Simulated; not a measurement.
# Nd2Mg6, PBE: a self-consistent calculation at fixed positions

Program: an electronic-structure code (development build), plane waves with its own PAW datasets. The cell matches entry 1523650 of the Crystallography Open Database, at 1.020 times its volume per atom.

## Input

Lengths are in Å, energies in eV and positions fractional. Keys for the starting density, mixing and convergence are left out.

```yaml
crystal:
  lattice:
    - [0.0, 7.44066768, 7.44066768]
    - [3.72033384, 0.0, 3.72033384]
    - [3.72033384, 3.72033384, 0.0]
  atoms:
    - { symbol: Nd, position: [0.0, 0.0, 0.0], spin: 3.0 }
    - { symbol: Nd, position: [0.5, 0.0, 0.0], spin: -3.0 }
    - { symbol: Mg, position: [0.25, 0.5, 0.5] }
    - { symbol: Mg, position: [0.75, 0.5, 0.5] }
    - { symbol: Mg, position: [0.125, 0.25, 0.25] }
    - { symbol: Mg, position: [0.625, 0.25, 0.25] }
    - { symbol: Mg, position: [0.375, 0.75, 0.75] }
    - { symbol: Mg, position: [0.875, 0.75, 0.75] }
kpoints:
  mp_grid: { grid: [2, 4, 4], shift: [0.5, 0.0, 0.0] }
magnetization:
  spin_polarized: true
scf:
  occupations: { method: fermi_dirac }
hamiltonian:
  pseudopotentials: { kind: paw }
  xc: pbe
basis:
  ecutwfc: 420
```

## Result

- Free energy: -26205.6951 eV per cell, -3275.7119 eV per atom (its zero depends on the PAW datasets)
- Energy extrapolated to zero smearing: -26205.5352 eV per cell
- Valence electrons: 88
- k-points at the start of the run: 16 (the crystal's symmetry wasn't imposed)
- Spin: collinear
- Total spin moment of the cell: about 0.0 μB

Electrons near each atom are the smooth valence density's integral over a sphere (radii in Å: Nd 1.40, Mg 1.40). The spheres may overlap, only waves up to 11 Å⁻¹ are summed, and the values aren't ionic charges. The spin moments are the program's own, from other spheres that don't overlap.

| Atom | Electrons | Spin moment, μB |
|---|---|---|
| Nd 1 | 11.63 | 3.48 |
| Nd 2 | 11.63 | -3.48 |
| Mg 3 | 8.85 | 0.00 |
| Mg 4 | 8.85 | 0.00 |
| Mg 5 | 8.94 | 0.01 |
| Mg 6 | 8.94 | -0.01 |
| Mg 7 | 8.94 | -0.01 |
| Mg 8 | 8.94 | 0.01 |

Long-wave Fourier components of the smooth valence density, as its integral over the cell times exp(-iG·r), in electrons:

| h k l | d, Å | Re | Im |
|---|---|---|---|
| 2 1 1 | 4.296 | 2.20 | 0.00 |
| 0 0 1 | 4.296 | 2.20 | 0.00 |
| 0 1 0 | 4.296 | 2.20 | 0.00 |
| 2 0 0 | 4.296 | 2.17 | 0.00 |
| 0 1 1 | 3.720 | 0.99 | 0.00 |
| 2 0 1 | 3.720 | 0.99 | 0.00 |
| 2 1 0 | 3.720 | 0.99 | 0.00 |
| 2 1 2 | 2.631 | 50.8 | 0.00 |
| 2 2 1 | 2.631 | 50.8 | 0.00 |
| 2 -1 0 | 2.631 | 50.8 | 0.00 |
| 4 1 1 | 2.631 | 50.8 | 0.00 |
| 0 1 -1 | 2.631 | 50.8 | 0.00 |
| 2 0 -1 | 2.631 | 50.8 | 0.00 |
| 2 2 2 | 2.243 | -3.74 | 0.00 |

This state isn't known to be the ground state. An open f shell has many self-consistent states, and a run often ends in a higher one.
